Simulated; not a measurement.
# Sc2Au2Si2, a composed functional: a self-consistent calculation at fixed positions

Program: an electronic-structure code (development build), plane waves with its own PAW datasets. The cell is strained, with displaced atoms. It was generated, and needn't be a real material.

## Input

Lengths are in Å, energies in eV and positions fractional. Keys for the starting density, mixing and convergence are left out.

```yaml
crystal:
  lattice:
    - [4.19713, 0.039558, 0.007267]
    - [-2.064307, 3.567968, 0.002904]
    - [0.011737, 0.012192, 6.730091]
  atoms:
    - { symbol: Sc, position: [0.009751, 0.067422, 0.524739] }
    - { symbol: Au, position: [0.61815, 0.302888, 0.205259] }
    - { symbol: Au, position: [0.754538, 0.307083, 0.79168] }
    - { symbol: Sc, position: [0.048958, 0.054687, 0.989353] }
    - { symbol: Si, position: [0.343286, 0.726774, 0.296328] }
    - { symbol: Si, position: [0.496258, 0.729301, 0.695581] }
kpoints:
  mp_grid: { grid: [5, 5, 3], shift: [0.5, 0.0, 0.5] }
magnetization:
  spin_polarized: false
scf:
  occupations: { method: gaussian, width: 0.0819 }
  lower_state_search: "off"
hamiltonian:
  pseudopotentials: { kind: paw }
  xc: { exchange: r2scan, correlation: pbesol }
basis:
  ecutwfc: 500
```

## Result

- Free energy: -31926.3286 eV per cell, -5321.0548 eV per atom (its zero depends on the PAW datasets)
- Energy extrapolated to zero smearing: -31926.3261 eV per cell
- Valence electrons: 68
- k-points at the start of the run: 38
- Spin: not polarised

Electrons near each atom are the smooth valence density's integral over a sphere (radii in Å: Sc 1.40, Au 1.40, Si 1.40). The spheres may overlap, only waves up to 11 Å⁻¹ are summed, and the values aren't ionic charges.

| Atom | Electrons |
|---|---|
| Sc 1 | 9.91 |
| Au 2 | 18.32 |
| Au 3 | 18.45 |
| Sc 4 | 9.82 |
| Si 5 | 3.85 |
| Si 6 | 4.10 |

Long-wave Fourier components of the smooth valence density, as the integral over the cell of the density times exp(-iG·r), in electrons:

| h k l | d, Å | Re | Im |
|---|---|---|---|
| 0 0 1 | 6.730 | 7.30 | 2.15 |
| 1 0 0 | 3.653 | 1.99 | 18.7 |
| 1 -1 0 | 3.593 | -5.10 | -11.0 |
| 0 1 0 | 3.587 | 3.91 | -27.5 |
| 0 0 2 | 3.365 | -10.9 | -1.79 |
| 1 0 1 | 3.217 | -6.90 | 14.3 |
| 1 0 -1 | 3.204 | 2.80 | -5.86 |
| 1 -1 1 | 3.171 | -11.6 | -11.0 |
| 0 1 1 | 3.170 | -1.32 | -5.51 |
| 1 -1 -1 | 3.168 | 4.14 | -2.93 |
| 0 1 -1 | 3.161 | -2.33 | -7.64 |
| 1 0 2 | 2.481 | 15.4 | -12.1 |
| 1 0 -2 | 2.469 | 17.1 | -18.4 |
| 0 1 2 | 2.459 | 14.2 | 9.90 |

This state isn't known to be the ground state.
